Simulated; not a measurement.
# CeHg, a composed functional: a self-consistent calculation at fixed positions

Program: an electronic-structure code (development build), plane waves with its own PAW datasets. The cell is strained, with displaced atoms. It was generated, and needn't be a real material.

## Input

Lengths are in Å, energies in eV and positions fractional. Keys for the starting density, mixing and convergence are left out.

```yaml
crystal:
  lattice:
    - [3.942928, -0.038557, -0.014357]
    - [-0.038557, 3.93644, -0.004211]
    - [-0.014357, -0.004211, 3.895946]
  atoms:
    - { symbol: Ce, position: [0.980077, 0.972845, 0.972196] }
    - { symbol: Hg, position: [0.514877, 0.491117, 0.512929] }
kpoints:
  mp_grid: { grid: [5, 5, 5], shift: [0.5, 0.5, 0.5] }
magnetization:
  spin_polarized: false
scf:
  occupations: { method: methfessel_paxton, width: 0.0181 }
  lower_state_search: "off"
hamiltonian:
  pseudopotentials: { kind: paw }
  xc:
    exchange: { pbe: { weight: 1.0, kappa: 1.25, mu: 0.2631 } }
    correlation: lyp
basis:
  ecutwfc: 420
```

## Result

- Free energy: -20507.3058 eV per cell, -10253.6529 eV per atom (its zero depends on the PAW datasets)
- Energy extrapolated to zero smearing: -20507.3058 eV per cell
- Valence electrons: 32
- k-points at the start of the run: 63
- Spin: not polarised

Electrons near each atom are the smooth valence density's integral over a sphere (radii in Å: Ce 1.40, Hg 1.40). The spheres may overlap, only waves up to 11 Å⁻¹ are summed, and the values aren't ionic charges.

| Atom | Electrons |
|---|---|
| Ce 1 | 9.30 |
| Hg 2 | 18.67 |

Long-wave Fourier components of the smooth valence density, as its integral over the cell times exp(-iG·r), in electrons:

| h k l | d, Å | Re | Im |
|---|---|---|---|
| 1 0 0 | 3.942 | -8.49 | 2.25 |
| 0 1 0 | 3.936 | -8.57 | 0.29 |
| 0 0 1 | 3.896 | -8.56 | 2.37 |
| 1 -1 0 | 2.813 | 15.8 | -1.94 |
| 1 0 -1 | 2.781 | 15.6 | -0.34 |
| 0 1 -1 | 2.772 | 15.5 | 1.57 |
| 0 1 1 | 2.766 | 15.3 | 1.04 |
| 1 0 1 | 2.761 | 15.2 | -0.86 |
| 1 1 0 | 2.759 | 15.3 | 0.72 |
| 1 -1 -1 | 2.285 | -6.72 | 0.05 |
| 1 -1 1 | 2.277 | -6.43 | 2.47 |
| 1 1 -1 | 2.259 | -6.62 | -0.09 |
| 1 1 1 | 2.244 | -6.79 | 2.23 |
| 2 0 0 | 1.971 | 8.81 | -1.03 |

This state isn't known to be the ground state.
